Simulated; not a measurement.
# TlSc3B, a composed functional: a self-consistent calculation at fixed positions

Program: an electronic-structure code (development build), plane waves with its own PAW datasets. The cell is strained, with displaced atoms. It was generated, and needn't be a real material.

## Input

Lengths are in Å, energies in eV and positions fractional. Keys for the starting density, mixing and convergence are left out.

```yaml
crystal:
  lattice:
    - [4.550783, -0.060508, 0.125451]
    - [-0.060508, 4.654869, 0.207144]
    - [0.125451, 0.207144, 4.512804]
  atoms:
    - { symbol: Tl, position: [0.030948, 0.98897, 0.015239] }
    - { symbol: Sc, position: [0.987167, 0.533489, 0.510998] }
    - { symbol: Sc, position: [0.521385, 0.968308, 0.491856] }
    - { symbol: Sc, position: [0.500619, 0.509041, 0.98283] }
    - { symbol: B, position: [0.526022, 0.516411, 0.496273] }
kpoints:
  mp_grid: { grid: [4, 4, 4], shift: [0.0, 0.5, 0.5] }
magnetization:
  spin_polarized: false
scf:
  occupations: { method: fermi_dirac }
  lower_state_search: "off"
hamiltonian:
  pseudopotentials: { kind: paw }
  xc: { exchange: r2scan, correlation: pbesol }
basis:
  ecutwfc: 500
```

## Result

- Free energy: -18063.6341 eV per cell, -3612.7268 eV per atom (its zero depends on the PAW datasets)
- Energy extrapolated to zero smearing: -18063.5801 eV per cell
- Valence electrons: 49
- k-points at the start of the run: 32
- Spin: not polarised

Electrons near each atom are the smooth valence density's integral over a sphere (radii in Å: Tl 1.40, Sc 1.40, B 1.15). The spheres may overlap, only waves up to 11 Å⁻¹ are summed, and the values aren't ionic charges.

| Atom | Electrons |
|---|---|
| Tl 1 | 11.50 |
| Sc 2 | 9.71 |
| Sc 3 | 9.69 |
| Sc 4 | 9.67 |
| B 5 | 3.16 |

Long-wave Fourier components of the smooth valence density, as its integral over the cell times exp(-iG·r), in electrons:

| h k l | d, Å | Re | Im |
|---|---|---|---|
| 0 1 0 | 4.639 | -0.94 | 4.90 |
| 1 0 0 | 4.544 | -1.08 | 0.37 |
| 0 0 1 | 4.494 | -1.05 | 0.09 |
| 0 1 1 | 3.386 | 2.82 | -4.41 |
| 1 -1 0 | 3.296 | 3.12 | -1.46 |
| 1 0 1 | 3.291 | 2.41 | -3.85 |
| 1 1 0 | 3.198 | 2.54 | -1.46 |
| 1 0 -1 | 3.108 | 2.41 | -2.46 |
| 0 1 -1 | 3.090 | 2.42 | 0.13 |
| 1 1 1 | 2.743 | 22.1 | -1.19 |
| 1 -1 -1 | 2.688 | 21.0 | -1.35 |
| 1 -1 1 | 2.629 | 20.6 | -1.46 |
| 1 1 -1 | 2.487 | 20.2 | -0.95 |
| 0 2 0 | 2.320 | 19.4 | -0.37 |

This state isn't known to be the ground state.
